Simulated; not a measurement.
# I4Al4O2, a composed functional: a self-consistent calculation at fixed positions

Program: an electronic-structure code (development build), plane waves with its own PAW datasets. The cell is a known structure type with other elements put in, at an estimated volume. It was generated, and needn't be a real material.

## Input

Lengths are in Å, energies in eV and positions fractional. Keys for the starting density, mixing and convergence are left out.

```yaml
crystal:
  lattice:
    - [0.0, 0.0, 5.894674]
    - [6.748176, 0.0, 0.0]
    - [3.374088, 5.897132, -2.947337]
  atoms:
    - { symbol: I, position: [0.84922, 0.29914, 0.69844] }
    - { symbol: I, position: [0.15078, 0.70086, 0.30156] }
    - { symbol: I, position: [0.65078, 0.99758, 0.30156] }
    - { symbol: I, position: [0.34922, 0.00242, 0.69844] }
    - { symbol: Al, position: [0.59013, 0.58214, 0.18026] }
    - { symbol: Al, position: [0.40987, 0.41786, 0.81974] }
    - { symbol: Al, position: [0.90987, 0.7624, 0.81974] }
    - { symbol: Al, position: [0.09013, 0.2376, 0.18026] }
    - { symbol: O, position: [0.25, 0.5, 0.0] }
    - { symbol: O, position: [0.75, 0.5, 0.0] }
kpoints:
  mp_grid: { grid: [2, 2, 2], shift: [0, 0, 0] }
magnetization:
  spin_polarized: false
scf:
  occupations: { method: fermi_dirac }
hamiltonian:
  pseudopotentials: { kind: paw }
  xc:
    exchange: hjs_pbesol
    correlation: pbesol
    exx: { coeff: 0.205, omega: 0.295 }
basis:
  ecutwfc: 420
```

## Result

The hybrid ran on the mesh above. Its free energy and density were then corrected to a 4×3×3 mesh, by adding the change that a PBEsol run showed between the two meshes.

- Free energy: -33052.2977 eV per cell, -3305.2298 eV per atom (its zero depends on the PAW datasets)
- Valence electrons: 92
- k-points at the start of the run: 5
- Spin: not polarised

Electrons near each atom are the smooth valence density's integral over a sphere (radii in Å: I 1.40, Al 1.40, O 0.95). The spheres may overlap, only waves up to 11 Å⁻¹ are summed, and the values aren't ionic charges.

| Atom | Electrons |
|---|---|
| I 1 | 15.07 |
| I 2 | 15.07 |
| I 3 | 15.07 |
| I 4 | 15.07 |
| Al 5 | 1.74 |
| Al 6 | 1.74 |
| Al 7 | 1.74 |
| Al 8 | 1.74 |
| O 9 | 5.63 |
| O 10 | 5.63 |

Long-wave Fourier components of the smooth valence density, as its integral over the cell times exp(-iG·r), in electrons:

| h k l | d, Å | Re | Im |
|---|---|---|---|
| 0 0 1 | 5.897 | -4.27 | 0.00 |
| 0 1 0 | 5.857 | 6.23 | 0.00 |
| 0 1 1 | 5.857 | 6.23 | 0.00 |
| 1 1 1 | 3.547 | 32.6 | 0.00 |
| 1 1 -1 | 3.547 | -32.6 | 0.00 |
| 1 -1 0 | 3.547 | -32.6 | 0.00 |
| 1 -1 -2 | 3.547 | 32.6 | 0.00 |
| 0 1 2 | 3.397 | -34.9 | 0.00 |
| 0 1 -1 | 3.397 | -34.9 | 0.00 |
| 0 2 1 | 3.374 | -4.93 | 0.00 |
| 0 0 2 | 2.949 | -23.8 | 0.00 |
| 2 0 -1 | 2.947 | 32.3 | 0.00 |
| 0 2 0 | 2.929 | 12.2 | 0.00 |
| 0 2 2 | 2.929 | 12.2 | 0.00 |

This state isn't known to be the ground state.
